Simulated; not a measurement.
# CaF5Ti, ωPBEh: a self-consistent calculation at fixed positions

Program: an electronic-structure code (development build), plane waves with its own PAW datasets. The cell is a crystal's, with a point defect. It was generated, and needn't be a real material.

## Input

Lengths are in Å, energies in eV and positions fractional. Keys for the starting density, mixing and convergence are left out.

```yaml
crystal:
  lattice:
    - [2.938994, 1.832534, 4.76878]
    - [-2.796868, 1.671152, 4.738802]
    - [-3.007692, -5.123991, -0.090027]
  atoms:
    - { symbol: Ca, position: [0.993103, 0.513928, 0.484272] }
    - { symbol: F, position: [0.424427, 0.746491, 0.222387] }
    - { symbol: F, position: [0.945127, 0.274332, 0.206868] }
    - { symbol: F, position: [0.52195, 0.306913, 0.790293] }
    - { symbol: F, position: [0.009611, 0.752433, 0.753169] }
    - { symbol: F, position: [0.031333, 0.755511, 0.29343] }
    - { symbol: Ti, position: [0.979916, 0.957011, 0.017574] }
kpoints:
  mp_grid: { grid: [3, 2, 2], shift: [0, 0, 0] }
magnetization:
  spin_polarized: false
scf:
  occupations: { method: fermi_dirac, width: 0.0617 }
hamiltonian:
  pseudopotentials: { kind: paw }
  xc: wpbeh
total_charge: -1
basis:
  ecutwfc: 420
```

## Result

The hybrid ran on the mesh above. Its free energy and density were then corrected to a 5×4×4 mesh, by adding the change that a PBE run showed between the two meshes.

- Free energy: -8365.1844 eV per cell, -1195.0263 eV per atom (its zero depends on the PAW datasets)
- Valence electrons: 58
- k-points at the start of the run: 8
- Spin: not polarised

Electrons near each atom are the smooth valence density's integral over a sphere (radii in Å: Ca 1.40, F 0.96, Ti 1.40). The spheres may overlap, only waves up to 11 Å⁻¹ are summed, and the values aren't ionic charges.

| Atom | Electrons |
|---|---|
| Ca 1 | 8.93 |
| F 2 | 6.84 |
| F 3 | 6.78 |
| F 4 | 6.80 |
| F 5 | 6.80 |
| F 6 | 6.88 |
| Ti 7 | 12.05 |

Long-wave Fourier components of the smooth valence density, as its integral over the cell times exp(-iG·r), in electrons:

| h k l | d, Å | Re | Im |
|---|---|---|---|
| 1 0 -1 | 4.837 | 1.62 | 9.40 |
| 1 1 0 | 4.727 | 10.5 | 10.2 |
| 0 0 1 | 4.702 | 4.84 | -7.84 |
| 0 1 0 | 4.611 | -1.53 | 9.93 |
| 1 1 -1 | 4.164 | 32.9 | 2.56 |
| 0 1 1 | 4.097 | 20.2 | -3.38 |
| 1 0 0 | 3.999 | 22.0 | -0.12 |
| 1 0 -2 | 2.969 | 6.94 | 3.54 |
| 2 1 -1 | 2.944 | 7.53 | 3.31 |
| 1 2 0 | 2.874 | 2.90 | 3.83 |
| 1 -1 -1 | 2.865 | -2.76 | -4.52 |
| 1 1 1 | 2.860 | -1.67 | -2.00 |
| 0 1 -1 | 2.829 | 6.30 | -0.52 |
| 2 1 -2 | 2.550 | 3.45 | 1.11 |

This state isn't known to be the ground state.
